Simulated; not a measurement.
# Ti4Pd6, r2SCAN: a self-consistent calculation at fixed positions

Program: an electronic-structure code (development build), plane waves with its own PAW datasets. The cell is strained, with displaced atoms. It was generated, and needn't be a real material.

## Input

Lengths are in Å, energies in eV and positions fractional. Keys for the starting density, mixing and convergence are left out.

```yaml
crystal:
  lattice:
    - [0.06283, 4.568558, 0.100098]
    - [7.24071, -2.187258, -0.166298]
    - [0.074795, -0.09945, -4.574954]
  atoms:
    - { symbol: Ti, position: [0.3334, 0.185286, 0.768407] }
    - { symbol: Ti, position: [0.712824, 0.837514, 0.253481] }
    - { symbol: Ti, position: [0.935803, 0.191377, 0.23734] }
    - { symbol: Ti, position: [0.093143, 0.789441, 0.764304] }
    - { symbol: Pd, position: [0.775753, 0.969212, 0.747266] }
    - { symbol: Pd, position: [0.310026, 0.011518, 0.27813] }
    - { symbol: Pd, position: [0.886839, 0.404134, 0.729778] }
    - { symbol: Pd, position: [0.104734, 0.617385, 0.268766] }
    - { symbol: Pd, position: [0.505184, 0.442195, 0.246937] }
    - { symbol: Pd, position: [0.518594, 0.625346, 0.721952] }
kpoints:
  mp_grid: { grid: [4, 3, 4], shift: [0.5, 0.0, 0.0] }
magnetization:
  spin_polarized: false
scf:
  occupations: { method: fermi_dirac }
  lower_state_search: "off"
hamiltonian:
  pseudopotentials: { kind: paw }
  xc: r2scan
basis:
  ecutwfc: 500
```

## Result

- Free energy: -51935.0656 eV per cell, -5193.5066 eV per atom (its zero depends on the PAW datasets)
- Energy extrapolated to zero smearing: -51934.8810 eV per cell
- Valence electrons: 156
- k-points at the start of the run: 24
- Spin: not polarised

Electrons near each atom are the smooth valence density's integral over a sphere (radii in Å: Ti 1.40, Pd 1.40). The spheres may overlap, only waves up to 11 Å⁻¹ are summed, and the values aren't ionic charges.

| Atom | Electrons |
|---|---|
| Ti 1 | 10.87 |
| Ti 2 | 11.22 |
| Ti 3 | 10.94 |
| Ti 4 | 11.26 |
| Pd 5 | 17.83 |
| Pd 6 | 17.64 |
| Pd 7 | 17.41 |
| Pd 8 | 17.53 |
| Pd 9 | 17.44 |
| Pd 10 | 17.61 |

Long-wave Fourier components of the smooth valence density, as its integral over the cell times exp(-iG·r), in electrons:

| h k l | d, Å | Re | Im |
|---|---|---|---|
| 0 1 0 | 7.267 | -3.91 | 9.31 |
| 0 0 1 | 4.570 | -6.29 | -0.14 |
| 1 0 0 | 4.390 | -0.02 | 3.16 |
| 1 -1 0 | 4.320 | 5.24 | 0.11 |
| 0 1 1 | 3.928 | -0.15 | -2.74 |
| 0 1 -1 | 3.812 | 4.46 | -2.74 |
| 0 2 0 | 3.634 | 18.3 | -2.41 |
| 1 1 0 | 3.370 | 4.55 | -1.34 |
| 1 -2 0 | 3.276 | 12.8 | 1.09 |
| 1 -1 -1 | 3.224 | 10.9 | -3.05 |
| 1 0 -1 | 3.219 | 19.7 | -3.30 |
| 1 0 1 | 3.115 | -17.1 | 3.91 |
| 1 -1 1 | 3.061 | -6.22 | 2.68 |
| 0 2 1 | 2.891 | -9.64 | -7.22 |

This state isn't known to be the ground state.
